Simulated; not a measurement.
# Te2Sc6, PBE: a self-consistent calculation at fixed positions

Program: an electronic-structure code (development build), plane waves with its own PAW datasets. The cell is a crystal's, with a point defect. It was generated, and needn't be a real material.

## Input

Lengths are in Å, energies in eV and positions fractional. Keys for the starting density, mixing and convergence are left out.

```yaml
crystal:
  lattice:
    - [7.615349, -0.004641, -0.008648]
    - [-3.811694, 6.591108, 0.011157]
    - [-0.004381, 0.003997, 3.864305]
  atoms:
    - { symbol: Te, position: [0.319663, 0.659866, 0.977281] }
    - { symbol: Te, position: [0.664747, 0.311829, 0.979474] }
    - { symbol: Sc, position: [0.613036, 0.014865, 0.458437] }
    - { symbol: Sc, position: [0.377633, 0.382898, 0.522625] }
    - { symbol: Sc, position: [0.001614, 0.610629, 0.486167] }
    - { symbol: Sc, position: [0.23676, 0.008537, 0.010648] }
    - { symbol: Sc, position: [0.788477, 0.769592, 0.008791] }
    - { symbol: Sc, position: [0.007992, 0.240666, 0.981761] }
kpoints:
  mp_grid: { grid: [3, 3, 5], shift: [0.5, 0.5, 0.5] }
magnetization:
  spin_polarized: false
scf:
  occupations: { method: fermi_dirac }
  lower_state_search: "off"
hamiltonian:
  pseudopotentials: { kind: paw }
  xc: pbe
basis:
  ecutwfc: 420
```

## Result

- Free energy: -26778.3098 eV per cell, -3347.2887 eV per atom (its zero depends on the PAW datasets)
- Energy extrapolated to zero smearing: -26778.1339 eV per cell
- Valence electrons: 98
- k-points at the start of the run: 23
- Spin: not polarised

Electrons near each atom are the smooth valence density's integral over a sphere (radii in Å: Te 1.40, Sc 1.40). The spheres may overlap, only waves up to 11 Å⁻¹ are summed, and the values aren't ionic charges.

| Atom | Electrons |
|---|---|
| Te 1 | 14.26 |
| Te 2 | 14.30 |
| Sc 3 | 9.52 |
| Sc 4 | 9.49 |
| Sc 5 | 9.52 |
| Sc 6 | 9.56 |
| Sc 7 | 9.46 |
| Sc 8 | 9.57 |

Long-wave Fourier components of the smooth valence density, as its integral over the cell times exp(-iG·r), in electrons:

| h k l | d, Å | Re | Im |
|---|---|---|---|
| 1 -1 0 | 6.597 | -9.77 | -0.67 |
| 1 0 0 | 6.590 | -4.95 | -1.91 |
| 0 1 0 | 6.589 | -6.40 | -2.93 |
| 0 0 1 | 3.864 | 22.6 | 1.46 |
| 2 -1 0 | 3.808 | 9.43 | -4.43 |
| 1 -2 0 | 3.807 | 5.15 | -0.51 |
| 1 1 0 | 3.803 | 4.95 | 8.59 |
| 1 -1 -1 | 3.339 | 1.63 | -1.08 |
| 0 1 1 | 3.336 | 4.43 | -4.24 |
| 1 0 -1 | 3.335 | 0.59 | 0.06 |
| 1 0 1 | 3.332 | 4.55 | -1.13 |
| 0 1 -1 | 3.330 | 0.46 | 3.33 |
| 1 -1 1 | 3.330 | -0.04 | 0.89 |
| 2 -2 0 | 3.299 | -3.32 | -0.71 |

This state isn't known to be the ground state.
